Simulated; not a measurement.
# O10La3Na2, r2SCAN: a self-consistent calculation at fixed positions

Program: an electronic-structure code (development build), plane waves with its own PAW datasets. The cell is a known structure type with other elements put in, at an estimated volume. It was generated, and needn't be a real material.

## Input

Lengths are in Å, energies in eV and positions fractional. Keys for the starting density, mixing and convergence are left out.

```yaml
crystal:
  lattice:
    - [4.037866, 4.019979, 0.0]
    - [4.037866, -4.019979, 0.0]
    - [3.123952, 0.0, -6.567193]
  atoms:
    - { symbol: O, position: [0.6754, 0.6754, 0.5267] }
    - { symbol: O, position: [0.3246, 0.3246, 0.4733] }
    - { symbol: O, position: [0.9037, 0.9037, 0.7189] }
    - { symbol: O, position: [0.0963, 0.0963, 0.2811] }
    - { symbol: La, position: [0.25651, 0.74349, 0.5] }
    - { symbol: La, position: [0.74349, 0.25651, 0.5] }
    - { symbol: O, position: [0.4013, 0.8717, 0.7878] }
    - { symbol: O, position: [0.1283, 0.5987, 0.2122] }
    - { symbol: O, position: [0.5987, 0.1283, 0.2122] }
    - { symbol: O, position: [0.8717, 0.4013, 0.7878] }
    - { symbol: La, position: [0.0, 0.0, 0.0] }
    - { symbol: Na, position: [0.63546, 0.63546, 0.82572] }
    - { symbol: Na, position: [0.36454, 0.36454, 0.17428] }
    - { symbol: O, position: [0.6455, 0.6455, 0.0978] }
    - { symbol: O, position: [0.3545, 0.3545, 0.9022] }
kpoints:
  mp_grid: { grid: [4, 4, 3], shift: [0.0, 0.0, 0.0] }
magnetization:
  spin_polarized: false
scf:
  occupations: { method: tetrahedron }
  lower_state_search: "off"
hamiltonian:
  pseudopotentials: { kind: paw }
  xc: r2scan
basis:
  ecutwfc: 500
```

## Result

- Free energy: -27447.0281 eV per cell, -1829.8019 eV per atom (its zero depends on the PAW datasets)
- Valence electrons: 111
- k-points at the start of the run: 17
- Spin: not polarised

Electrons near each atom are the smooth valence density's integral over a sphere (radii in Å: O 0.95, La 1.40, Na 1.40). The spheres may overlap, only waves up to 11 Å⁻¹ are summed, and the values aren't ionic charges.

| Atom | Electrons |
|---|---|
| O 1 | 5.45 |
| O 2 | 5.45 |
| O 3 | 5.53 |
| O 4 | 5.53 |
| La 5 | 8.06 |
| La 6 | 8.06 |
| O 7 | 5.43 |
| O 8 | 5.43 |
| O 9 | 5.43 |
| O 10 | 5.43 |
| La 11 | 8.07 |
| Na 12 | 9.85 |
| Na 13 | 9.85 |
| O 14 | 5.36 |
| O 15 | 5.36 |

Long-wave Fourier components of the smooth valence density, as its integral over the cell times exp(-iG·r), in electrons:

| h k l | d, Å | Re | Im |
|---|---|---|---|
| 0 0 1 | 6.567 | 0.38 | 0.00 |
| 1 0 0 | 5.402 | -7.52 | 0.00 |
| 0 1 0 | 5.402 | -7.52 | 0.00 |
| 0 1 1 | 5.030 | -14.4 | 0.00 |
| 1 0 1 | 5.030 | -14.4 | 0.00 |
| 1 -1 0 | 4.020 | 19.7 | 0.00 |
| 1 1 1 | 3.999 | 14.8 | 0.00 |
| 1 1 0 | 3.646 | 6.25 | 0.00 |
| 0 1 -1 | 3.642 | 12.5 | 0.00 |
| 1 0 -1 | 3.642 | 12.5 | 0.00 |
| 1 -1 1 | 3.429 | 13.0 | 0.00 |
| 1 -1 -1 | 3.429 | 13.0 | 0.00 |
| 0 1 2 | 3.312 | 0.06 | 0.00 |
| 1 0 2 | 3.312 | 0.06 | 0.00 |

This state isn't known to be the ground state.
